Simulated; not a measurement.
# Ta2B2, r2SCAN: a self-consistent calculation at fixed positions

Program: an electronic-structure code (development build), plane waves with its own PAW datasets. The cell matches entry 2310099 of the Crystallography Open Database, at 1.016 times its volume per atom.

## Input

Lengths are in Å, energies in eV and positions fractional. Keys for the starting density, mixing and convergence are left out.

```yaml
crystal:
  lattice:
    - [1.64678101, 4.35773643, 0.0]
    - [1.64678101, -4.35773643, 0.0]
    - [0.0, 0.0, -3.17392407]
  atoms:
    - { symbol: Ta, position: [0.146, 0.854, 0.75] }
    - { symbol: Ta, position: [0.854, 0.146, 0.25] }
    - { symbol: B, position: [0.44, 0.56, 0.75] }
    - { symbol: B, position: [0.56, 0.44, 0.25] }
kpoints:
  mp_grid: { grid: [6, 6, 6], shift: [0.5, 0.5, 0.5] }
magnetization:
  spin_polarized: false
scf:
  occupations: { method: fermi_dirac, width: 0.0199 }
  lower_state_search: "off"
hamiltonian:
  pseudopotentials: { kind: paw }
  xc: r2scan
basis:
  ecutwfc: 500
```

## Result

- Free energy: -20205.2678 eV per cell, -5051.3170 eV per atom (its zero depends on the PAW datasets)
- Energy extrapolated to zero smearing: -20205.2664 eV per cell
- Valence electrons: 32
- k-points at the start of the run: 36
- Spin: not polarised

Electrons near each atom are the smooth valence density's integral over a sphere (radii in Å: Ta 1.40, B 1.15). The spheres may overlap, only waves up to 11 Å⁻¹ are summed, and the values aren't ionic charges.

| Atom | Electrons |
|---|---|
| Ta 1 | 11.50 |
| Ta 2 | 11.50 |
| B 3 | 3.19 |
| B 4 | 3.19 |

Long-wave Fourier components of the smooth valence density, as its integral over the cell times exp(-iG·r), in electrons:

| h k l | d, Å | Re | Im |
|---|---|---|---|
| 1 -1 0 | 4.358 | -1.80 | 0.00 |
| 0 1 0 | 3.081 | 5.59 | 0.00 |
| 1 0 0 | 3.081 | 5.59 | 0.00 |
| 1 -1 1 | 2.566 | 8.81 | 0.00 |
| 1 -1 -1 | 2.566 | -8.81 | 0.00 |
| 0 1 1 | 2.211 | -7.11 | 0.00 |
| 0 1 -1 | 2.211 | 7.11 | 0.00 |
| 1 0 1 | 2.211 | 7.11 | 0.00 |
| 1 0 -1 | 2.211 | -7.11 | 0.00 |
| 2 -2 0 | 2.179 | -6.92 | 0.00 |
| 1 -2 0 | 2.179 | -8.03 | 0.00 |
| 2 -1 0 | 2.179 | -8.03 | 0.00 |
| 2 -2 1 | 1.796 | -3.25 | 0.00 |
| 2 -2 -1 | 1.796 | 3.25 | 0.00 |

This state isn't known to be the ground state.
